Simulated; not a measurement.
# Si4Gd4Co2, PBE: a self-consistent calculation at fixed positions

Program: an electronic-structure code (development build), plane waves with its own PAW datasets. The cell matches entry 1532881 of the Crystallography Open Database, at 1.048 times its volume per atom.

## Input

Lengths are in Å, energies in eV and positions fractional. Keys for the starting density, mixing and convergence are left out.

```yaml
crystal:
  lattice:
    - [0.0, 4.227717, 0.0]
    - [5.363878, -2.113858, 0.0]
    - [-0.385695, 2.113858, -8.944029]
  atoms:
    - { symbol: Si, position: [0.3495, 0.2641, 0.5651] }
    - { symbol: Si, position: [0.6505, 0.7359, 0.4349] }
    - { symbol: Gd, position: [0.18848, 0.27187, 0.89491] }
    - { symbol: Gd, position: [0.81152, 0.72813, 0.10509] }
    - { symbol: Gd, position: [0.99928, 0.67198, 0.67342] }
    - { symbol: Gd, position: [0.00072, 0.32802, 0.32658] }
    - { symbol: Co, position: [0.2726, 0.9222, 0.377] }
    - { symbol: Co, position: [0.7274, 0.0778, 0.623] }
    - { symbol: Si, position: [0.497, 0.8693, 0.8753] }
    - { symbol: Si, position: [0.503, 0.1307, 0.1247] }
kpoints:
  mp_grid: { grid: [5, 4, 2], shift: [0.5, 0.0, 0.5] }
magnetization:
  spin_polarized: false
scf:
  occupations: { method: fermi_dirac }
  lower_state_search: "off"
hamiltonian:
  pseudopotentials: { kind: paw }
  xc: pbe
basis:
  ecutwfc: 420
```

## Result

- Free energy: -50103.2067 eV per cell, -5010.3207 eV per atom (its zero depends on the PAW datasets)
- Energy extrapolated to zero smearing: -50101.5458 eV per cell
- Valence electrons: 122
- k-points at the start of the run: 20
- Spin: not polarised

Electrons near each atom are the smooth valence density's integral over a sphere (radii in Å: Si 1.40, Gd 1.40, Co 1.39). The spheres may overlap, only waves up to 11 Å⁻¹ are summed, and the values aren't ionic charges.

| Atom | Electrons |
|---|---|
| Si 1 | 3.43 |
| Si 2 | 3.43 |
| Gd 3 | 15.85 |
| Gd 4 | 15.85 |
| Gd 5 | 15.89 |
| Gd 6 | 15.89 |
| Co 7 | 16.72 |
| Co 8 | 16.72 |
| Si 9 | 3.36 |
| Si 10 | 3.36 |

Long-wave Fourier components of the smooth valence density, as its integral over the cell times exp(-iG·r), in electrons:

| h k l | d, Å | Re | Im |
|---|---|---|---|
| 0 0 1 | 8.944 | -14.0 | 0.00 |
| 0 1 0 | 5.359 | 12.5 | 0.00 |
| 0 1 -1 | 4.687 | -17.2 | 0.00 |
| 0 1 1 | 4.512 | -8.65 | 0.00 |
| 0 0 2 | 4.472 | -5.04 | 0.00 |
| 1 0 0 | 3.854 | 24.8 | 0.00 |
| 1 -1 1 | 3.854 | 24.8 | 0.00 |
| 1 0 1 | 3.828 | -5.92 | 0.00 |
| 1 -1 0 | 3.828 | -5.92 | 0.00 |
| 0 1 -2 | 3.509 | -16.5 | 0.00 |
| 0 1 2 | 3.363 | 27.7 | 0.00 |
| 1 0 -1 | 3.307 | 2.91 | 0.00 |
| 1 -1 2 | 3.307 | 2.91 | 0.00 |
| 1 0 2 | 3.259 | 33.0 | 0.00 |

This state isn't known to be the ground state.
